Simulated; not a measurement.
# Na2TiWO6, PBE: a self-consistent calculation at fixed positions

Program: an electronic-structure code (development build), plane waves with its own PAW datasets. The cell is a crystal's, with a point defect. It was generated, and needn't be a real material.

## Input

Lengths are in Å, energies in eV and positions fractional. Keys for the starting density, mixing and convergence are left out.

```yaml
crystal:
  lattice:
    - [7.557757, 0.041327, -0.066589]
    - [0.020663, 3.684877, 0.048006]
    - [-0.033294, 0.048006, 3.715731]
  atoms:
    - { symbol: Na, position: [0.996275, 0.003938, 0.016059] }
    - { symbol: Na, position: [0.492998, 0.005052, 0.027755] }
    - { symbol: Ti, position: [0.253028, 0.483943, 0.556376] }
    - { symbol: W, position: [0.743682, 0.501123, 0.49521] }
    - { symbol: O, position: [0.257517, 0.519831, 0.027532] }
    - { symbol: O, position: [0.75798, 0.496715, 0.96998] }
    - { symbol: O, position: [0.995122, 0.508155, 0.49015] }
    - { symbol: O, position: [0.496472, 0.500482, 0.474936] }
    - { symbol: O, position: [0.254242, 0.997061, 0.465508] }
    - { symbol: O, position: [0.750289, 0.017914, 0.495618] }
kpoints:
  mp_grid: { grid: [3, 5, 5], shift: [0.5, 0.0, 0.5] }
magnetization:
  spin_polarized: false
scf:
  occupations: { method: fermi_dirac }
  lower_state_search: "off"
hamiltonian:
  pseudopotentials: { kind: paw }
  xc: pbe
basis:
  ecutwfc: 420
```

## Result

- Free energy: -19268.4395 eV per cell, -1926.8439 eV per atom (its zero depends on the PAW datasets)
- Energy extrapolated to zero smearing: -19268.4293 eV per cell
- Valence electrons: 80
- k-points at the start of the run: 38
- Spin: not polarised

Electrons near each atom are the smooth valence density's integral over a sphere (radii in Å: Na 1.40, Ti 1.40, W 1.40, O 0.95). The spheres may overlap, only waves up to 11 Å⁻¹ are summed, and the values aren't ionic charges.

| Atom | Electrons |
|---|---|
| Na 1 | 8.33 |
| Na 2 | 8.37 |
| Ti 3 | 12.88 |
| W 4 | 14.30 |
| O 5 | 5.78 |
| O 6 | 5.96 |
| O 7 | 5.79 |
| O 8 | 5.84 |
| O 9 | 5.76 |
| O 10 | 5.98 |

Long-wave Fourier components of the smooth valence density, as its integral over the cell times exp(-iG·r), in electrons:

| h k l | d, Å | Re | Im |
|---|---|---|---|
| 1 0 0 | 7.556 | -0.79 | 1.13 |
| 2 0 0 | 3.778 | -12.8 | 2.42 |
| 0 0 1 | 3.714 | -12.3 | -1.60 |
| 0 1 0 | 3.684 | -12.5 | -0.87 |
| 1 0 -1 | 3.357 | 0.33 | -2.08 |
| 1 1 0 | 3.326 | 0.81 | -0.26 |
| 1 0 1 | 3.310 | 0.86 | 0.02 |
| 1 -1 0 | 3.296 | -0.15 | -0.76 |
| 2 0 -1 | 2.673 | 16.5 | 5.10 |
| 2 1 0 | 2.653 | 16.9 | 0.57 |
| 0 1 1 | 2.650 | 16.9 | -3.18 |
| 2 0 1 | 2.625 | 16.5 | -2.58 |
| 2 -1 0 | 2.623 | 16.7 | -0.37 |
| 0 1 -1 | 2.582 | 16.0 | 4.75 |

This state isn't known to be the ground state.
